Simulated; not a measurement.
# Sn2CdSeS8Li4, a composed functional: a self-consistent calculation at fixed positions

Program: an electronic-structure code (development build), plane waves with its own PAW datasets. The cell is a crystal's, with a point defect. It was generated, and needn't be a real material.

## Input

Lengths are in Å, energies in eV and positions fractional. Keys for the starting density, mixing and convergence are left out.

```yaml
crystal:
  lattice:
    - [7.784238, 0.198527, -0.002152]
    - [0.173894, 7.356224, -0.190238]
    - [-0.001755, -0.177139, 6.461688]
  atoms:
    - { symbol: Sn, position: [0.510213, 0.166433, 0.800625] }
    - { symbol: Sn, position: [0.005745, 0.848474, 0.329232] }
    - { symbol: Cd, position: [0.503163, 0.854688, 0.271506] }
    - { symbol: Se, position: [0.978828, 0.157103, 0.813363] }
    - { symbol: S, position: [0.521649, 0.179511, 0.188919] }
    - { symbol: S, position: [0.000172, 0.81456, 0.687598] }
    - { symbol: S, position: [0.520894, 0.850123, 0.681554] }
    - { symbol: S, position: [0.965503, 0.171703, 0.216828] }
    - { symbol: S, position: [0.255323, 0.340194, 0.669825] }
    - { symbol: S, position: [0.252575, 0.661914, 0.176234] }
    - { symbol: S, position: [0.754985, 0.331753, 0.676989] }
    - { symbol: S, position: [0.76669, 0.661248, 0.185923] }
    - { symbol: Li, position: [0.22546, 0.350485, 0.302007] }
    - { symbol: Li, position: [0.261221, 0.660608, 0.813992] }
    - { symbol: Li, position: [0.76889, 0.307423, 0.27191] }
    - { symbol: Li, position: [0.758, 0.705618, 0.791603] }
kpoints:
  mp_grid: { grid: [3, 3, 3], shift: [0.5, 0.5, 0.0] }
magnetization:
  spin_polarized: false
scf:
  occupations: { method: fermi_dirac, width: 0.0203 }
  lower_state_search: "off"
hamiltonian:
  pseudopotentials: { kind: paw }
  xc: { exchange: slater, correlation: lda }
total_charge: -1
basis:
  ecutwfc: 420
```

## Result

- Free energy: -33025.7613 eV per cell, -2064.1101 eV per atom (its zero depends on the PAW datasets)
- Energy extrapolated to zero smearing: -33025.7551 eV per cell
- Valence electrons: 125
- k-points at the start of the run: 14
- Spin: not polarised

Electrons near each atom are the smooth valence density's integral over a sphere (radii in Å: Sn 1.40, Cd 1.40, Se 1.40, S 1.32, Li 1.40). The spheres may overlap, only waves up to 11 Å⁻¹ are summed, and the values aren't ionic charges.

| Atom | Electrons |
|---|---|
| Sn 1 | 12.36 |
| Sn 2 | 12.36 |
| Cd 3 | 18.82 |
| Se 4 | 14.89 |
| S 5 | 5.33 |
| S 6 | 5.39 |
| S 7 | 5.34 |
| S 8 | 5.39 |
| S 9 | 5.25 |
| S 10 | 5.33 |
| S 11 | 5.28 |
| S 12 | 5.29 |
| Li 13 | 2.75 |
| Li 14 | 2.83 |
| Li 15 | 3.72 |
| Li 16 | 3.06 |

Long-wave Fourier components of the smooth valence density, as its integral over the cell times exp(-iG·r), in electrons:

| h k l | d, Å | Re | Im |
|---|---|---|---|
| 1 0 0 | 7.777 | -2.69 | 5.24 |
| 0 1 0 | 7.341 | 27.2 | 1.43 |
| 0 0 1 | 6.455 | 0.11 | -4.41 |
| 1 1 0 | 5.474 | 0.03 | -1.65 |
| 1 -1 0 | 5.212 | -6.54 | 9.62 |
| 0 1 -1 | 4.981 | -32.0 | -6.88 |
| 1 0 1 | 4.970 | -3.03 | 9.40 |
| 1 0 -1 | 4.964 | -0.57 | -6.65 |
| 0 1 1 | 4.724 | 30.7 | -12.6 |
| 1 1 -1 | 4.257 | 7.39 | -7.74 |
| 1 -1 1 | 4.134 | 1.23 | 9.40 |
| 1 1 1 | 4.098 | -4.04 | 3.11 |
| 1 -1 -1 | 3.981 | -5.52 | -2.65 |
| 2 0 0 | 3.889 | 37.9 | 2.14 |

This state isn't known to be the ground state.
